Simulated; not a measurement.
# Se4C4In2N4, BLYP: a self-consistent calculation at fixed positions

Program: an electronic-structure code (development build), plane waves with its own PAW datasets. The cell is a slab in vacuum. It was generated, and needn't be a real material.

## Input

Lengths are in Å, energies in eV and positions fractional. Keys for the starting density, mixing and convergence are left out.

```yaml
crystal:
  lattice:
    - [5.948366, 0.0, 0.0]
    - [2.597262, -10.236168, 0.0]
    - [0.0, 0.0, 21.19273086]
  atoms:
    - { symbol: Se, position: [0.247643, 0.702382, 0.47743472] }
    - { symbol: Se, position: [0.563755, 0.416072, 0.57198461] }
    - { symbol: Se, position: [0.585172, 0.10548, 0.44315733] }
    - { symbol: Se, position: [0.031802, 0.08817, 0.55994905] }
    - { symbol: C, position: [0.21892, 0.831028, 0.43738118] }
    - { symbol: C, position: [0.315864, 0.391365, 0.54219931] }
    - { symbol: C, position: [0.645254, 0.969619, 0.48445175] }
    - { symbol: C, position: [0.280588, 0.101571, 0.59891908] }
    - { symbol: In, position: [0.776047, 0.617685, 0.48660832] }
    - { symbol: In, position: [0.073921, 0.199055, 0.43283268] }
    - { symbol: "N", position: [0.154401, 0.941131, 0.40108092] }
    - { symbol: "N", position: [0.166632, 0.391183, 0.50950123] }
    - { symbol: "N", position: [0.691063, 0.872044, 0.51783782] }
    - { symbol: "N", position: [0.682706, 0.421955, 0.41223979] }
kpoints:
  mp_grid: { grid: [3, 2, 1], shift: [0.0, 0.5, 0.0] }
magnetization:
  spin_polarized: false
scf:
  occupations: { method: fermi_dirac }
  lower_state_search: "off"
hamiltonian:
  pseudopotentials: { kind: paw }
  xc: blyp
efield:
  axis: 3
  dipole_correction: true
basis:
  ecutwfc: 420
```

## Result

- Free energy: -35681.9744 eV per cell, -2548.7125 eV per atom (its zero depends on the PAW datasets)
- Energy extrapolated to zero smearing: -35681.8134 eV per cell
- Valence electrons: 126
- k-points at the start of the run: 3
- Spin: not polarised

Electrons near each atom are the smooth valence density's integral over a sphere (radii in Å: Se 1.40, C 1.06, In 1.40, N 1.02). The spheres may overlap, only waves up to 11 Å⁻¹ are summed, and the values aren't ionic charges.

| Atom | Electrons |
|---|---|
| Se 1 | 15.64 |
| Se 2 | 15.38 |
| Se 3 | 15.50 |
| Se 4 | 15.25 |
| C 5 | 4.52 |
| C 6 | 5.09 |
| C 7 | 4.80 |
| C 8 | 3.45 |
| In 9 | 11.16 |
| In 10 | 11.16 |
| N 11 | 4.81 |
| N 12 | 5.40 |
| N 13 | 5.13 |
| N 14 | 4.15 |

Long-wave Fourier components of the smooth valence density, as its integral over the cell times exp(-iG·r), in electrons:

| h k l | d, Å | Re | Im |
|---|---|---|---|
| 0 0 1 | 21.193 | -117 | -4.55 |
| 0 0 2 | 10.596 | 91.4 | 8.13 |
| 0 1 0 | 10.236 | 7.76 | -14.7 |
| 0 1 1 | 9.217 | -2.21 | 5.92 |
| 0 1 -1 | 9.217 | -10.2 | 17.2 |
| 0 1 2 | 7.362 | -4.94 | 6.75 |
| 0 1 -2 | 7.362 | 9.31 | -13.0 |
| 0 0 3 | 7.064 | -57.7 | -10.2 |
| 0 1 3 | 5.814 | 11.8 | -19.9 |
| 0 1 -3 | 5.814 | -5.91 | 3.59 |
| 1 0 0 | 5.766 | -2.11 | -4.74 |
| 1 1 0 | 5.653 | 18.8 | -7.35 |
| 1 0 1 | 5.563 | 1.43 | 2.04 |
| 1 0 -1 | 5.563 | 2.30 | 5.88 |

This state isn't known to be the ground state.
